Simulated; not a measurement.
# B6Sc2Zn6, PBE: a self-consistent calculation at fixed positions

Program: an electronic-structure code (development build), plane waves with its own PAW datasets. The cell is a known structure type with other elements put in, then strained and with its atoms displaced. It was generated, and needn't be a real material.

## Input

Lengths are in Å, energies in eV and positions fractional. Keys for the starting density, mixing and convergence are left out.

```yaml
crystal:
  lattice:
    - [3.413911, 9.0e-05, -0.01967]
    - [-1.706878, 2.955261, 0.015455]
    - [-0.098358, 0.032449, 17.270434]
  atoms:
    - { symbol: B, position: [0.325958, 0.679913, 0.254812] }
    - { symbol: B, position: [0.668958, 0.381112, 0.746458] }
    - { symbol: B, position: [0.360488, 0.68149, 0.595913] }
    - { symbol: B, position: [0.70008, 0.39524, 0.080771] }
    - { symbol: B, position: [0.303364, 0.61012, 0.910697] }
    - { symbol: B, position: [0.672371, 0.356794, 0.410901] }
    - { symbol: Sc, position: [0.032834, 0.993958, 0.997815] }
    - { symbol: Sc, position: [0.001315, 0.032821, 0.499602] }
    - { symbol: Zn, position: [0.309648, 0.668258, 0.130018] }
    - { symbol: Zn, position: [0.59876, 0.320086, 0.628259] }
    - { symbol: Zn, position: [0.335199, 0.645833, 0.376611] }
    - { symbol: Zn, position: [0.666236, 0.331866, 0.863033] }
    - { symbol: Zn, position: [0.347529, 0.643938, 0.747904] }
    - { symbol: Zn, position: [0.648756, 0.324356, 0.257918] }
kpoints:
  mp_grid: { grid: [6, 6, 1], shift: [0.0, 0.0, 0.0] }
magnetization:
  spin_polarized: false
scf:
  occupations: { method: fermi_dirac }
  lower_state_search: "off"
hamiltonian:
  pseudopotentials: { kind: paw }
  xc: pbe
basis:
  ecutwfc: 420
```

## Result

- Free energy: -25112.3503 eV per cell, -1793.7393 eV per atom (its zero depends on the PAW datasets)
- Energy extrapolated to zero smearing: -25112.2404 eV per cell
- Valence electrons: 112
- k-points at the start of the run: 20
- Spin: not polarised

Electrons near each atom are the smooth valence density's integral over a sphere (radii in Å: B 1.15, Sc 1.40, Zn 1.40). The spheres may overlap, only waves up to 11 Å⁻¹ are summed, and the values aren't ionic charges.

| Atom | Electrons |
|---|---|
| B 1 | 3.05 |
| B 2 | 3.22 |
| B 3 | 2.88 |
| B 4 | 2.77 |
| B 5 | 2.75 |
| B 6 | 2.86 |
| Sc 7 | 9.80 |
| Sc 8 | 9.70 |
| Zn 9 | 11.67 |
| Zn 10 | 12.06 |
| Zn 11 | 11.97 |
| Zn 12 | 11.80 |
| Zn 13 | 11.98 |
| Zn 14 | 11.80 |

Long-wave Fourier components of the smooth valence density, as its integral over the cell times exp(-iG·r), in electrons:

| h k l | d, Å | Re | Im |
|---|---|---|---|
| 0 0 1 | 17.270 | -1.58 | 0.97 |
| 0 0 2 | 8.635 | -5.78 | 1.16 |
| 0 0 3 | 5.756 | 1.14 | -1.73 |
| 0 0 4 | 4.317 | -4.02 | -1.42 |
| 0 0 5 | 3.454 | 0.59 | -2.04 |
| 1 0 0 | 2.956 | -19.2 | -4.17 |
| 1 -1 0 | 2.956 | -11.0 | -1.24 |
| 0 1 0 | 2.955 | -18.4 | -2.39 |
| 1 -1 -1 | 2.919 | -8.68 | -6.22 |
| 1 0 -1 | 2.918 | 9.71 | 2.46 |
| 0 1 1 | 2.915 | 7.34 | 1.58 |
| 0 1 -1 | 2.911 | -6.60 | 3.24 |
| 1 0 1 | 2.910 | -2.35 | -3.31 |
| 1 -1 1 | 2.908 | 3.16 | 1.02 |

This state isn't known to be the ground state.
